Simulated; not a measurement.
# Eu2Hg4, PBE: a self-consistent calculation at fixed positions

Program: an electronic-structure code (development build), plane waves with its own PAW datasets. The cell is strained, with displaced atoms. It was generated, and needn't be a real material.

## Input

Lengths are in Å, energies in eV and positions fractional. Keys for the starting density, mixing and convergence are left out.

```yaml
crystal:
  lattice:
    - [5.022727, 0.032517, -0.045299]
    - [-2.516972, 4.400708, 3.77976]
    - [2.449433, -4.392476, 3.724897]
  atoms:
    - { symbol: Eu, position: [0.925094, 0.953572, 0.092202] }
    - { symbol: Eu, position: [0.953763, 0.488898, 0.426022] }
    - { symbol: Hg, position: [0.359944, 0.110577, 0.395632] }
    - { symbol: Hg, position: [0.328853, 0.586753, 0.968307] }
    - { symbol: Hg, position: [0.641089, 0.445671, 0.08854] }
    - { symbol: Hg, position: [0.628537, 0.84947, 0.566005] }
kpoints:
  mp_grid: { grid: [4, 3, 3], shift: [0.5, 0.5, 0.5] }
magnetization:
  spin_polarized: true
scf:
  occupations: { method: fermi_dirac }
hamiltonian:
  pseudopotentials: { kind: paw }
  xc: pbe
basis:
  ecutwfc: 420
```

## Result

- Free energy: -72787.7953 eV per cell, -12131.2992 eV per atom (its zero depends on the PAW datasets)
- Energy extrapolated to zero smearing: -72787.6938 eV per cell
- Valence electrons: 114
- k-points at the start of the run: 18
- Spin: collinear
- Total spin moment of the cell: about 14.3 μB

Electrons near each atom are the smooth valence density's integral over a sphere (radii in Å: Eu 1.40, Hg 1.40). The spheres may overlap, only waves up to 11 Å⁻¹ are summed, and the values aren't ionic charges. The spin moments are the program's own, from other spheres that don't overlap.

| Atom | Electrons | Spin moment, μB |
|---|---|---|
| Eu 1 | 14.86 | 6.74 |
| Eu 2 | 14.87 | 6.72 |
| Hg 3 | 18.65 | 0.01 |
| Hg 4 | 18.77 | 0.00 |
| Hg 5 | 18.80 | 0.00 |
| Hg 6 | 18.63 | 0.02 |

Long-wave Fourier components of the smooth valence density, as its integral over the cell times exp(-iG·r), in electrons:

| h k l | d, Å | Re | Im |
|---|---|---|---|
| 0 1 0 | 5.723 | -8.28 | 9.24 |
| 0 0 1 | 5.710 | 1.29 | -23.4 |
| 0 1 -1 | 4.413 | -8.72 | 3.10 |
| 1 0 0 | 4.389 | -15.3 | 6.94 |
| 1 -1 1 | 4.341 | -4.64 | 2.35 |
| 1 -1 0 | 4.209 | 7.41 | 0.14 |
| 1 0 1 | 4.139 | 2.63 | -8.25 |
| 0 1 1 | 3.752 | -34.4 | 3.86 |
| 1 0 -1 | 3.060 | -0.83 | 2.59 |
| 1 1 0 | 3.037 | -5.38 | -0.87 |
| 1 -2 1 | 3.031 | -9.75 | -7.71 |
| 1 -1 2 | 3.001 | 10.1 | -11.2 |
| 1 -1 -1 | 2.873 | 37.0 | 6.40 |
| 1 -2 0 | 2.862 | 43.6 | -1.68 |

This state isn't known to be the ground state.
